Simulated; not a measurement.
# Br8Th2, RPBE: a self-consistent calculation at fixed positions

Program: an electronic-structure code (development build), plane waves with its own PAW datasets. The cell is a known structure type with other elements put in, at an estimated volume. It was generated, and needn't be a real material.

## Input

Lengths are in Å, energies in eV and positions fractional. Keys for the starting density, mixing and convergence are left out.

```yaml
crystal:
  lattice:
    - [-4.473442, 4.473442, 3.942838]
    - [4.473442, -4.473442, 3.942838]
    - [4.473442, 4.473442, -3.942838]
  atoms:
    - { symbol: Br, position: [0.196, 0.916, 0.28] }
    - { symbol: Br, position: [0.666, 0.886, 0.22] }
    - { symbol: Br, position: [0.636, 0.916, 0.72] }
    - { symbol: Br, position: [0.666, 0.446, 0.78] }
    - { symbol: Br, position: [0.554, 0.334, 0.22] }
    - { symbol: Br, position: [0.084, 0.804, 0.72] }
    - { symbol: Br, position: [0.114, 0.334, 0.78] }
    - { symbol: Br, position: [0.084, 0.364, 0.28] }
    - { symbol: Th, position: [0.0, 0.0, 0.0] }
    - { symbol: Th, position: [0.75, 0.25, 0.5] }
kpoints:
  mp_grid: { grid: [3, 3, 3], shift: [0.0, 0.0, 0.0] }
magnetization:
  spin_polarized: false
scf:
  occupations: { method: fermi_dirac }
  lower_state_search: "off"
hamiltonian:
  pseudopotentials: { kind: paw }
  xc: rpbe
basis:
  ecutwfc: 420
```

## Result

- Free energy: -48833.4509 eV per cell, -4883.3451 eV per atom (its zero depends on the PAW datasets)
- Energy extrapolated to zero smearing: -48833.4509 eV per cell
- Valence electrons: 80
- k-points at the start of the run: 6
- Spin: not polarised

Electrons near each atom are the smooth valence density's integral over a sphere (radii in Å: Br 1.40, Th 1.40). The spheres may overlap, only waves up to 11 Å⁻¹ are summed, and the values aren't ionic charges.

| Atom | Electrons |
|---|---|
| Br 1 | 6.24 |
| Br 2 | 6.24 |
| Br 3 | 6.24 |
| Br 4 | 6.24 |
| Br 5 | 6.24 |
| Br 6 | 6.24 |
| Br 7 | 6.24 |
| Br 8 | 6.24 |
| Th 9 | 8.78 |
| Th 10 | 8.78 |

Long-wave Fourier components of the smooth valence density, as its integral over the cell times exp(-iG·r), in electrons:

| h k l | d, Å | Re | Im |
|---|---|---|---|
| 0 1 0 | 5.916 | 9.72 | -9.72 |
| 0 1 -1 | 5.916 | 9.72 | 9.72 |
| 1 0 0 | 5.916 | 9.72 | 9.72 |
| 1 0 -1 | 5.916 | 9.72 | -9.72 |
| 1 -1 -1 | 4.473 | 14.7 | 0.00 |
| 1 -1 1 | 4.473 | 14.7 | 0.00 |
| 2 -1 -1 | 3.568 | 0.73 | 0.73 |
| 0 1 1 | 3.568 | 0.73 | 0.73 |
| 0 1 -2 | 3.568 | 0.73 | -0.73 |
| 1 0 1 | 3.568 | 0.73 | -0.73 |
| 1 0 -2 | 3.568 | 0.73 | 0.73 |
| 1 -2 0 | 3.568 | 0.73 | -0.73 |
| 1 -2 1 | 3.568 | 0.73 | 0.73 |
| 2 -1 0 | 3.568 | 0.73 | -0.73 |

This state isn't known to be the ground state.
